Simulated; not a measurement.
# TiS2, B3LYP5: a self-consistent calculation at fixed positions

Program: an electronic-structure code (development build), plane waves with its own PAW datasets. The cell is a known structure type with other elements put in, at an estimated volume. It was generated, and needn't be a real material.

## Input

Lengths are in Å, energies in eV and positions fractional. Keys for the starting density, mixing and convergence are left out.

```yaml
crystal:
  lattice:
    - [3.378212, 0.0, 0.0]
    - [-1.689106, 2.925622, 0.0]
    - [0.0, 0.0, 5.736082]
  atoms:
    - { symbol: Ti, position: [0.0, 0.0, 0.0], spin: 1.0 }
    - { symbol: S, position: [0.3333, 0.6667, 0.2552], spin: 0.0 }
    - { symbol: S, position: [0.6667, 0.3333, 0.7448], spin: 0.0 }
kpoints:
  mp_grid: { grid: [4, 4, 2], shift: [0, 0, 0] }
magnetization:
  spin_polarized: true
scf:
  occupations: { method: fermi_dirac }
hamiltonian:
  pseudopotentials: { kind: paw }
  xc: b3lyp5
basis:
  ecutwfc: 420
```

## Result

The hybrid ran on the mesh above. Its free energy and density were then corrected to a 6×6×3 mesh, by adding the change that a BLYP run showed between the two meshes.

- Free energy: -4317.0797 eV per cell, -1439.0266 eV per atom (its zero depends on the PAW datasets)
- Valence electrons: 24
- k-points at the start of the run: 14
- Spin: collinear, with every site's spin moment under 0.01 μB

Electrons near each atom are the smooth valence density's integral over a sphere (radii in Å: Ti 1.40, S 1.32). The spheres may overlap, only waves up to 11 Å⁻¹ are summed, and the values aren't ionic charges.

| Atom | Electrons |
|---|---|
| Ti 1 | 10.98 |
| S 2 | 5.42 |
| S 3 | 5.42 |

Long-wave Fourier components of the smooth valence density, as its integral over the cell times exp(-iG·r), in electrons:

| h k l | d, Å | Re | Im |
|---|---|---|---|
| 0 0 1 | 5.736 | 9.75 | 0.00 |
| 0 1 0 | 2.926 | 4.48 | 0.00 |
| 1 0 0 | 2.926 | 4.48 | 0.00 |
| 1 -1 0 | 2.926 | 4.47 | 0.00 |
| 0 0 2 | 2.868 | 2.03 | 0.00 |
| 0 1 1 | 2.606 | 9.85 | 0.00 |
| 0 1 -1 | 2.606 | 2.87 | 0.00 |
| 1 0 1 | 2.606 | 2.87 | 0.00 |
| 1 0 -1 | 2.606 | 9.85 | 0.00 |
| 1 -1 1 | 2.606 | 9.85 | 0.00 |
| 1 -1 -1 | 2.606 | 2.87 | 0.00 |
| 0 1 2 | 2.048 | 5.89 | 0.00 |
| 0 1 -2 | 2.048 | 5.78 | 0.00 |
| 1 0 2 | 2.048 | 5.78 | 0.00 |

This state isn't known to be the ground state. A hybrid can settle in a wrong state on a partly filled d or f shell, so these values are doubtful.
